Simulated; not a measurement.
# EuGeS4Li2, a composed functional: a self-consistent calculation at fixed positions

Program: an electronic-structure code (development build), plane waves with its own PAW datasets. The cell matches entry 4000111 of the Crystallography Open Database, at 1.018 times its volume per atom.

## Input

Lengths are in Å, energies in eV and positions fractional. Keys for the starting density, mixing and convergence are left out.

```yaml
crystal:
  lattice:
    - [-3.291444, 3.291444, 3.870453]
    - [3.291444, -3.291444, 3.870453]
    - [3.291444, 3.291444, -3.870453]
  atoms:
    - { symbol: Eu, position: [0.0, 0.0, 0.0] }
    - { symbol: Ge, position: [0.5, 0.5, 0.0] }
    - { symbol: S, position: [0.46722, 0.46722, 0.60724] }
    - { symbol: S, position: [0.53278, 0.14002, 0.0] }
    - { symbol: S, position: [0.85998, 0.85998, 0.39276] }
    - { symbol: S, position: [0.14002, 0.53278, 0.0] }
    - { symbol: Li, position: [0.75, 0.25, 0.5] }
    - { symbol: Li, position: [0.25, 0.75, 0.5] }
kpoints:
  mp_grid: { grid: [4, 4, 4], shift: [0.0, 0.0, 0.0] }
magnetization:
  spin_polarized: false
scf:
  occupations: { method: cold, width: 0.0134 }
  lower_state_search: "off"
hamiltonian:
  pseudopotentials: { kind: paw }
  xc:
    exchange: { pbe: { weight: 1.0, kappa: 0.488, mu: 0.1824 } }
    correlation: { pbe: { weight: 1.0, beta: 0.0395 } }
basis:
  ecutwfc: 420
```

## Result

- Free energy: -17004.0030 eV per cell, -2125.5004 eV per atom (its zero depends on the PAW datasets)
- Energy extrapolated to zero smearing: -17004.0023 eV per cell
- Valence electrons: 61
- k-points at the start of the run: 13
- Spin: not polarised

Electrons near each atom are the smooth valence density's integral over a sphere (radii in Å: Eu 1.40, Ge 1.40, S 1.32, Li 1.40). The spheres may overlap, only waves up to 11 Å⁻¹ are summed, and the values aren't ionic charges.

| Atom | Electrons |
|---|---|
| Eu 1 | 14.65 |
| Ge 2 | 13.42 |
| S 3 | 5.37 |
| S 4 | 5.37 |
| S 5 | 5.37 |
| S 6 | 5.37 |
| Li 7 | 2.81 |
| Li 8 | 2.81 |

Long-wave Fourier components of the smooth valence density, as its integral over the cell times exp(-iG·r), in electrons:

| h k l | d, Å | Re | Im |
|---|---|---|---|
| 0 1 0 | 5.015 | -1.64 | 0.00 |
| 0 1 -1 | 5.015 | -1.64 | 0.00 |
| 1 0 0 | 5.015 | -1.64 | 0.00 |
| 1 0 -1 | 5.015 | -1.64 | 0.00 |
| 0 0 1 | 4.655 | 21.8 | 0.00 |
| 1 -1 0 | 4.655 | 21.8 | 0.00 |
| 1 1 -1 | 3.870 | 11.2 | 0.00 |
| 1 -1 -1 | 3.291 | 14.7 | 0.00 |
| 1 -1 1 | 3.291 | 14.7 | 0.00 |
| 0 2 -1 | 2.976 | 22.3 | -8.32 |
| 1 1 0 | 2.976 | 22.3 | 8.32 |
| 1 1 -2 | 2.976 | 22.3 | 8.32 |
| 2 0 -1 | 2.976 | 22.3 | -8.32 |
| 0 1 1 | 2.752 | 1.07 | -4.64 |

A later search on this cell and these settings reached a state 16 meV per atom lower, so the state above isn't the ground state.
